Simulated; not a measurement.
# Se2Cu2Ce2, PBE: a self-consistent calculation at fixed positions

Program: an electronic-structure code (development build), plane waves with its own PAW datasets. The cell is a known structure type with other elements put in, then strained and with its atoms displaced. It was generated, and needn't be a real material.

## Input

Lengths are in Å, energies in eV and positions fractional. Keys for the starting density, mixing and convergence are left out.

```yaml
crystal:
  lattice:
    - [4.504934, -0.023262, 0.030658]
    - [-2.272613, 3.861403, 0.001214]
    - [0.054196, 0.033768, 7.780994]
  atoms:
    - { symbol: Se, position: [0.333668, 0.669648, 0.771925] }
    - { symbol: Se, position: [0.675486, 0.2957, 0.254199] }
    - { symbol: Cu, position: [0.349167, 0.598581, 0.24374] }
    - { symbol: Cu, position: [0.717411, 0.3869, 0.75353] }
    - { symbol: Ce, position: [0.031626, 0.048119, 0.022967] }
    - { symbol: Ce, position: [0.87931, 0.871563, 0.528439] }
kpoints:
  mp_grid: { grid: [5, 5, 3], shift: [0.5, 0.0, 0.0] }
magnetization:
  spin_polarized: false
scf:
  occupations: { method: fermi_dirac }
  lower_state_search: "off"
hamiltonian:
  pseudopotentials: { kind: paw }
  xc: pbe
basis:
  ecutwfc: 420
```

## Result

- Free energy: -37343.1123 eV per cell, -6223.8521 eV per atom (its zero depends on the PAW datasets)
- Energy extrapolated to zero smearing: -37342.8460 eV per cell
- Valence electrons: 94
- k-points at the start of the run: 38
- Spin: not polarised

Electrons near each atom are the smooth valence density's integral over a sphere (radii in Å: Se 1.40, Cu 1.40, Ce 1.40). The spheres may overlap, only waves up to 11 Å⁻¹ are summed, and the values aren't ionic charges.

| Atom | Electrons |
|---|---|
| Se 1 | 15.14 |
| Se 2 | 15.10 |
| Cu 3 | 18.55 |
| Cu 4 | 18.62 |
| Ce 5 | 9.37 |
| Ce 6 | 9.41 |

Long-wave Fourier components of the smooth valence density, as its integral over the cell times exp(-iG·r), in electrons:

| h k l | d, Å | Re | Im |
|---|---|---|---|
| 0 0 1 | 7.780 | 2.83 | 0.22 |
| 1 -1 0 | 3.906 | -10.2 | 4.59 |
| 0 0 2 | 3.890 | -44.2 | -0.75 |
| 1 0 0 | 3.870 | -13.5 | 6.27 |
| 0 1 0 | 3.849 | -24.2 | 0.56 |
| 1 -1 1 | 3.501 | 10.2 | -1.93 |
| 1 0 1 | 3.488 | -7.47 | -1.68 |
| 1 -1 -1 | 3.480 | -11.7 | 7.60 |
| 0 1 1 | 3.462 | -3.54 | -5.40 |
| 1 0 -1 | 3.443 | 8.22 | -12.1 |
| 0 1 -1 | 3.438 | 3.63 | -2.27 |
| 1 -1 2 | 2.767 | 26.3 | -7.56 |
| 1 0 2 | 2.766 | 28.1 | -4.36 |
| 0 1 2 | 2.748 | 35.4 | 0.64 |

This state isn't known to be the ground state.
